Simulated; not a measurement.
# ErFe2, r2SCAN: a self-consistent calculation at fixed positions

Program: an electronic-structure code (development build), plane waves with its own PAW datasets. The cell is a known structure type with other elements put in, at an estimated volume. It was generated, and needn't be a real material.

## Input

Lengths are in Å, energies in eV and positions fractional. Keys for the starting density, mixing and convergence are left out.

```yaml
crystal:
  lattice:
    - [1.92701291, 3.33768179, 0.0]
    - [-1.92701291, 3.33768179, 0.0]
    - [0.0, 0.0, 3.85765374]
  atoms:
    - { symbol: Er, position: [0.0, 0.0, 0.0] }
    - { symbol: Fe, position: [0.3333, 0.3334, 0.5] }
    - { symbol: Fe, position: [0.6666, 0.6667, 0.5] }
kpoints:
  mp_grid: { grid: [5, 5, 5], shift: [0.0, 0.0, 0.5] }
magnetization:
  spin_polarized: true
scf:
  occupations: { method: methfessel_paxton, width: 0.2372 }
hamiltonian:
  pseudopotentials: { kind: paw }
  xc: r2scan
basis:
  ecutwfc: 500
```

## Result

- Free energy: -21070.5361 eV per cell, -7023.5120 eV per atom (its zero depends on the PAW datasets)
- Energy extrapolated to zero smearing: -21070.5365 eV per cell
- Valence electrons: 54
- k-points at the start of the run: 63 (the crystal's symmetry wasn't imposed)
- Spin: collinear
- Total spin moment of the cell: about 0.2 μB

Electrons near each atom are the smooth valence density's integral over a sphere (radii in Å: Er 1.40, Fe 1.40). The spheres may overlap, only waves up to 11 Å⁻¹ are summed, and the values aren't ionic charges. The spin moments are the program's own, from other spheres that don't overlap.

| Atom | Electrons | Spin moment, μB |
|---|---|---|
| Er 1 | 19.92 | -3.25 |
| Fe 2 | 16.10 | 1.95 |
| Fe 3 | 16.10 | 1.95 |

Long-wave Fourier components of the smooth valence density, as its integral over the cell times exp(-iG·r), in electrons:

| h k l | d, Å | Re | Im |
|---|---|---|---|
| 0 0 1 | 3.858 | -9.34 | 0.00 |
| 0 1 0 | 3.338 | 3.25 | 0.00 |
| 1 0 0 | 3.338 | 3.25 | 0.00 |
| 1 1 0 | 3.338 | 3.26 | 0.00 |
| 0 1 1 | 2.524 | 22.8 | 0.00 |
| 0 1 -1 | 2.524 | 22.8 | 0.00 |
| 1 0 1 | 2.524 | 22.8 | 0.00 |
| 1 0 -1 | 2.524 | 22.8 | 0.00 |
| 1 1 1 | 2.524 | 22.8 | 0.00 |
| 1 1 -1 | 2.524 | 22.8 | 0.00 |
| 0 0 2 | 1.929 | 25.9 | 0.00 |
| 1 -1 0 | 1.927 | 25.7 | 0.01 |
| 1 2 0 | 1.927 | 25.7 | -0.01 |
| 2 1 0 | 1.927 | 25.7 | 0.01 |

This state isn't known to be the ground state. An open f shell has many self-consistent states, and a run often ends in a higher one.
